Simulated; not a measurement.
# O8La4AuLi, r2SCAN: a self-consistent calculation at fixed positions

Program: an electronic-structure code (development build), plane waves with its own PAW datasets. The cell is disordered. It was generated, and needn't be a real material.

## Input

Lengths are in Å, energies in eV and positions fractional. Keys for the starting density, mixing and convergence are left out.

```yaml
crystal:
  lattice:
    - [6.382541, 0.265915, 0.307981]
    - [0.270642, 6.545436, -0.25644]
    - [-0.955321, 0.005591, 5.268991]
  atoms:
    - { symbol: O, position: [0.072989, 0.686727, 0.65932] }
    - { symbol: O, position: [0.582008, 0.198066, 0.512613] }
    - { symbol: O, position: [0.731972, 0.05094, 0.733323] }
    - { symbol: O, position: [0.622767, 0.833608, 0.627505] }
    - { symbol: La, position: [0.142328, 0.302392, 0.734227] }
    - { symbol: La, position: [0.841868, 0.678037, 0.011774] }
    - { symbol: La, position: [0.268917, 0.86839, 0.358809] }
    - { symbol: La, position: [0.83966, 0.185731, 0.183609] }
    - { symbol: Au, position: [0.37833, 0.707117, 0.866054] }
    - { symbol: O, position: [0.462096, 0.081459, 0.090999] }
    - { symbol: O, position: [0.742243, 0.321068, 0.740276] }
    - { symbol: O, position: [0.975124, 0.958141, 0.668139] }
    - { symbol: O, position: [0.534644, 0.210647, 0.829048] }
    - { symbol: Li, position: [0.711185, 0.548635, 0.480793] }
kpoints:
  mp_grid: { grid: [3, 3, 4], shift: [0.5, 0.0, 0.5] }
magnetization:
  spin_polarized: false
scf:
  occupations: { method: fermi_dirac, width: 0.0366 }
  lower_state_search: "off"
hamiltonian:
  pseudopotentials: { kind: paw }
  xc: r2scan
basis:
  ecutwfc: 500
```

## Result

- Free energy: -42958.2798 eV per cell, -3068.4486 eV per atom (its zero depends on the PAW datasets)
- Energy extrapolated to zero smearing: -42958.2593 eV per cell
- Valence electrons: 114
- k-points at the start of the run: 18
- Spin: not polarised

Electrons near each atom are the smooth valence density's integral over a sphere (radii in Å: O 0.95, La 1.40, Au 1.40, Li 1.40). The spheres may overlap, only waves up to 11 Å⁻¹ are summed, and the values aren't ionic charges.

| Atom | Electrons |
|---|---|
| O 1 | 5.64 |
| O 2 | 5.55 |
| O 3 | 5.56 |
| O 4 | 5.59 |
| La 5 | 8.25 |
| La 6 | 8.30 |
| La 7 | 8.26 |
| La 8 | 8.34 |
| Au 9 | 18.01 |
| O 10 | 5.50 |
| O 11 | 5.68 |
| O 12 | 5.55 |
| O 13 | 5.58 |
| Li 14 | 2.97 |

Long-wave Fourier components of the smooth valence density, as the integral over the cell of the density times exp(-iG·r), in electrons:

| h k l | d, Å | Re | Im |
|---|---|---|---|
| 0 1 0 | 6.531 | 12.6 | 6.41 |
| 1 0 0 | 6.322 | -9.73 | 6.08 |
| 0 0 1 | 5.306 | 5.04 | 32.1 |
| 1 1 0 | 4.725 | 12.8 | 2.98 |
| 1 -1 0 | 4.380 | -22.3 | 4.36 |
| 1 0 -1 | 4.346 | -6.33 | 1.21 |
| 0 1 -1 | 4.190 | -0.65 | 8.51 |
| 0 1 1 | 4.050 | -10.4 | 0.06 |
| 1 0 1 | 3.831 | -6.96 | -6.61 |
| 1 1 -1 | 3.760 | 7.29 | -9.14 |
| 1 -1 -1 | 3.491 | 9.17 | 6.07 |
| 1 1 1 | 3.335 | -8.92 | 1.77 |
| 1 -1 1 | 3.275 | -14.0 | 3.85 |
| 0 2 0 | 3.265 | -25.1 | -11.8 |

This state isn't known to be the ground state.
